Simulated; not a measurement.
# SnSe2, HSE06 with spin-orbit coupling: a self-consistent calculation at fixed positions

Program: an electronic-structure code (development build), plane waves with its own PAW datasets. The cell matches entry 1548805 of the Crystallography Open Database, at 0.976 times its volume per atom.

## Input

Lengths are in Å, energies in eV and positions fractional. Keys for the starting density, mixing and convergence are left out.

```yaml
crystal:
  lattice:
    - [1.890176, 3.273878, 0.0]
    - [-1.890176, 3.273878, 0.0]
    - [0.0, 0.0, 6.087646]
  atoms:
    - { symbol: Sn, position: [0.0, 0.0, 0.0] }
    - { symbol: Se, position: [0.3333, 0.3334, 0.25] }
    - { symbol: Se, position: [0.6667, 0.6666, 0.75] }
kpoints:
  mp_grid: { grid: [3, 3, 2], shift: [0, 0, 0] }
magnetization:
  noncollinear: true
  spin_orbit: true
scf:
  occupations: { method: fermi_dirac }
hamiltonian:
  pseudopotentials: { kind: paw_fr }
  xc: hse06
basis:
  ecutwfc: 420
```

## Result

The hybrid ran on the mesh above. Its free energy and density were then corrected to a 6×6×3 mesh, by adding the change that a PBE run showed between the two meshes.

- Free energy: -16966.8225 eV per cell, -5655.6075 eV per atom (its zero depends on the PAW datasets)
- Valence electrons: 46
- k-points at the start of the run: 8
- Spin: spinor wavefunctions, with every site's spin moment under 0.01 μB

Electrons near each atom are the smooth valence density's integral over a sphere (radii in Å: Sn 1.40, Se 1.40). The spheres may overlap, only waves up to 11 Å⁻¹ are summed, and the values aren't ionic charges.

| Atom | Electrons |
|---|---|
| Sn 1 | 12.25 |
| Se 2 | 15.10 |
| Se 3 | 15.10 |

Long-wave Fourier components of the smooth valence density, as its integral over the cell times exp(-iG·r), in electrons:

| h k l | d, Å | Re | Im |
|---|---|---|---|
| 0 0 1 | 6.088 | 11.8 | 0.00 |
| 0 1 0 | 3.274 | -2.84 | 0.00 |
| 1 0 0 | 3.274 | -2.83 | 0.00 |
| 1 1 0 | 3.274 | -2.83 | 0.00 |
| 0 0 2 | 3.044 | -13.7 | 0.00 |
| 0 1 1 | 2.883 | -10.6 | 0.00 |
| 0 1 -1 | 2.883 | 26.2 | 0.00 |
| 1 0 1 | 2.883 | -10.6 | 0.00 |
| 1 0 -1 | 2.883 | 26.2 | 0.00 |
| 1 1 1 | 2.883 | 26.2 | 0.00 |
| 1 1 -1 | 2.883 | -10.6 | 0.00 |
| 0 1 2 | 2.229 | 14.5 | 0.00 |
| 0 1 -2 | 2.229 | 14.7 | 0.00 |
| 1 0 2 | 2.229 | 14.5 | 0.00 |

This state isn't known to be the ground state.
